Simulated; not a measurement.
# K2GdF6Mo, RPBE +U: a self-consistent calculation at fixed positions

Program: an electronic-structure code (development build), plane waves with its own PAW datasets. The cell is a slab in vacuum. It was generated, and needn't be a real material.

## Input

Lengths are in Å, energies in eV and positions fractional. Keys for the starting density, mixing and convergence are left out.

```yaml
crystal:
  lattice:
    - [6.436003, 0.0, 0.0]
    - [2.945169, -5.467875, 0.0]
    - [0.0, 0.0, 15.25409]
  atoms:
    - { symbol: K, position: [0.457772, 0.52036, 0.200912] }
    - { symbol: K, position: [0.815403, 0.78224, 0.038987] }
    - { symbol: Gd, position: [0.839478, 0.782006, 0.292449], spin: 7.0 }
    - { symbol: F, position: [0.452641, 0.010808, 0.197768] }
    - { symbol: F, position: [0.979045, 0.47234, 0.210702] }
    - { symbol: F, position: [0.771427, 0.262976, 0.037] }
    - { symbol: F, position: [0.284823, 0.809406, 0.037693] }
    - { symbol: F, position: [0.305557, 0.276723, 0.036145] }
    - { symbol: F, position: [0.015384, 0.954969, 0.194367] }
    - { symbol: Mo, position: [0.128691, 0.155454, 0.101087], spin: 2.0 }
kpoints:
  mp_grid: { grid: [3, 4, 1], shift: [0.5, 0.0, 0.0] }
magnetization:
  spin_polarized: true
scf:
  occupations: { method: fermi_dirac }
hamiltonian:
  pseudopotentials: { kind: paw }
  xc: rpbe
  hubbard:
    projectors: all-electron-ortho-atomic
    sites: [{ species: Gd, l: f, u_eff: 4.09 }]
basis:
  ecutwfc: 420
```

## Result

- Free energy: -22258.0061 eV per cell, -2225.8006 eV per atom (its zero depends on the PAW datasets)
- Energy extrapolated to zero smearing: -22257.9565 eV per cell
- Valence electrons: 92
- k-points at the start of the run: 7
- Spin: collinear
- Total spin moment of the cell: about 10.2 μB

Electrons near each atom are the smooth valence density's integral over a sphere (radii in Å: K 1.40, Gd 1.40, F 0.96, Mo 1.40). The spheres may overlap, only waves up to 11 Å⁻¹ are summed, and the values aren't ionic charges. The spin moments are the program's own, from other spheres that don't overlap.

| Atom | Electrons | Spin moment, μB |
|---|---|---|
| K 1 | 7.80 | 0.00 |
| K 2 | 7.78 | 0.00 |
| Gd 3 | 15.69 | 6.34 |
| F 4 | 6.66 | 0.01 |
| F 5 | 6.72 | 0.00 |
| F 6 | 6.63 | 0.03 |
| F 7 | 6.66 | 0.04 |
| F 8 | 6.72 | 0.10 |
| F 9 | 6.70 | 0.01 |
| Mo 10 | 12.41 | 1.53 |

Eigenvalues of the Hubbard occupation matrices (spin up; spin down):

- Gd 3 4f: 1.00 1.00 1.00 1.00 1.00 1.00 1.00; 0.00 0.00 0.00 0.00 0.00 0.01 0.45

Long-wave Fourier components of the smooth valence density, as its integral over the cell times exp(-iG·r), in electrons:

| h k l | d, Å | Re | Im |
|---|---|---|---|
| 0 0 1 | 15.254 | 44.1 | -59.8 |
| 0 0 2 | 7.627 | -7.70 | -32.9 |
| 1 0 0 | 5.666 | 15.5 | 0.98 |
| 0 1 0 | 5.468 | 10.7 | 6.13 |
| 1 1 0 | 5.425 | -11.4 | 0.04 |
| 1 0 1 | 5.312 | 7.54 | -22.4 |
| 1 0 -1 | 5.312 | -0.03 | 1.53 |
| 0 1 1 | 5.147 | 16.2 | -16.9 |
| 0 1 -1 | 5.147 | -2.46 | -4.47 |
| 1 1 1 | 5.111 | 4.57 | 1.34 |
| 1 1 -1 | 5.111 | -0.22 | -19.9 |
| 0 0 3 | 5.085 | 5.86 | -1.80 |
| 1 0 2 | 4.548 | -19.3 | -12.1 |
| 1 0 -2 | 4.548 | 10.1 | -6.54 |

This state isn't known to be the ground state.
